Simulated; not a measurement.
# Cl8F24, r2SCAN: a self-consistent calculation at fixed positions

Program: an electronic-structure code (development build), plane waves with its own PAW datasets. The cell is strained, with displaced atoms. It was generated, and needn't be a real material.

## Input

Lengths are in Å, energies in eV and positions fractional. Keys for the starting density, mixing and convergence are left out.

```yaml
crystal:
  lattice:
    - [9.008589, 0.034579, -0.12731]
    - [-0.041367, 6.141718, 4.447912]
    - [-0.089118, -6.224983, 4.560098]
  atoms:
    - { symbol: Cl, position: [0.167486, 0.306459, 0.053217] }
    - { symbol: Cl, position: [0.15124, 0.815481, 0.556206] }
    - { symbol: Cl, position: [0.34647, 0.811168, 0.060444] }
    - { symbol: Cl, position: [0.335204, 0.317371, 0.567289] }
    - { symbol: Cl, position: [0.657703, 0.679864, 0.41777] }
    - { symbol: Cl, position: [0.670521, 0.185259, 0.933909] }
    - { symbol: Cl, position: [0.845127, 0.178559, 0.418862] }
    - { symbol: Cl, position: [0.852849, 0.70036, 0.933249] }
    - { symbol: F, position: [0.041159, 0.68396, 0.429206] }
    - { symbol: F, position: [0.043948, 0.176043, 0.91978] }
    - { symbol: F, position: [0.456252, 0.167637, 0.402628] }
    - { symbol: F, position: [0.464037, 0.682908, 0.917877] }
    - { symbol: F, position: [0.543706, 0.320967, 0.088654] }
    - { symbol: F, position: [0.546842, 0.815075, 0.557927] }
    - { symbol: F, position: [0.959264, 0.840918, 0.082304] }
    - { symbol: F, position: [0.957098, 0.318834, 0.584889] }
    - { symbol: F, position: [0.151169, 0.944579, 0.429203] }
    - { symbol: F, position: [0.161532, 0.434405, 0.927282] }
    - { symbol: F, position: [0.356457, 0.674167, 0.212248] }
    - { symbol: F, position: [0.356067, 0.165344, 0.688082] }
    - { symbol: F, position: [0.645885, 0.055091, 0.089055] }
    - { symbol: F, position: [0.666572, 0.552962, 0.589379] }
    - { symbol: F, position: [0.846742, 0.328451, 0.31061] }
    - { symbol: F, position: [0.845892, 0.826068, 0.804466] }
    - { symbol: F, position: [0.834147, 0.545618, 0.08183] }
    - { symbol: F, position: [0.836936, 0.047788, 0.580759] }
    - { symbol: F, position: [0.652557, 0.838449, 0.308611] }
    - { symbol: F, position: [0.630786, 0.334753, 0.808804] }
    - { symbol: F, position: [0.349216, 0.44478, 0.412115] }
    - { symbol: F, position: [0.345997, 0.955975, 0.911294] }
    - { symbol: F, position: [0.157916, 0.172361, 0.205775] }
    - { symbol: F, position: [0.144232, 0.666584, 0.698744] }
kpoints:
  mp_grid: { grid: [2, 3, 3], shift: [0.0, 0.0, 0.5] }
magnetization:
  spin_polarized: false
scf:
  occupations: { method: fermi_dirac }
  lower_state_search: "off"
hamiltonian:
  pseudopotentials: { kind: paw }
  xc: r2scan
basis:
  ecutwfc: 500
```

## Result

- Free energy: -28051.3086 eV per cell, -876.6034 eV per atom (its zero depends on the PAW datasets)
- Energy extrapolated to zero smearing: -28051.3083 eV per cell
- Valence electrons: 224
- k-points at the start of the run: 10
- Spin: not polarised

Electrons near each atom are the smooth valence density's integral over a sphere (radii in Å: Cl 1.28, F 0.96). The spheres may overlap, only waves up to 11 Å⁻¹ are summed, and the values aren't ionic charges.

| Atom | Electrons |
|---|---|
| Cl 1 | 7.44 |
| Cl 2 | 7.77 |
| Cl 3 | 6.65 |
| Cl 4 | 6.58 |
| Cl 5 | 6.94 |
| Cl 6 | 6.52 |
| Cl 7 | 6.98 |
| Cl 8 | 7.29 |
| F 9 | 6.86 |
| F 10 | 6.74 |
| F 11 | 6.56 |
| F 12 | 6.68 |
| F 13 | 6.60 |
| F 14 | 6.72 |
| F 15 | 6.74 |
| F 16 | 6.65 |
| F 17 | 6.82 |
| F 18 | 6.83 |
| F 19 | 6.65 |
| F 20 | 6.70 |
| F 21 | 6.66 |
| F 22 | 6.64 |
| F 23 | 6.78 |
| F 24 | 6.81 |
| F 25 | 6.66 |
| F 26 | 6.67 |
| F 27 | 6.73 |
| F 28 | 6.66 |
| F 29 | 6.67 |
| F 30 | 6.64 |
| F 31 | 6.69 |
| F 32 | 6.69 |

Long-wave Fourier components of the smooth valence density, as its integral over the cell times exp(-iG·r), in electrons:

| h k l | d, Å | Re | Im |
|---|---|---|---|
| 1 0 0 | 9.006 | -1.43 | 0.78 |
| 0 0 1 | 7.343 | -1.34 | -2.17 |
| 0 1 0 | 7.217 | 2.45 | -0.81 |
| 0 1 -1 | 6.182 | 0.80 | -1.38 |
| 1 0 -1 | 5.769 | -2.16 | -2.84 |
| 1 -1 0 | 5.683 | 3.14 | -0.97 |
| 1 0 1 | 5.615 | -0.44 | 2.70 |
| 1 1 0 | 5.581 | -0.89 | 0.51 |
| 1 1 -1 | 5.114 | -0.68 | 0.64 |
| 1 -1 1 | 5.080 | 2.21 | 0.46 |
| 2 0 0 | 4.503 | -6.37 | -0.50 |
| 0 1 1 | 4.502 | -1.14 | -3.76 |
| 1 -1 -1 | 4.074 | -12.9 | -0.64 |
| 1 1 1 | 3.982 | -12.8 | -1.14 |

This state isn't known to be the ground state.
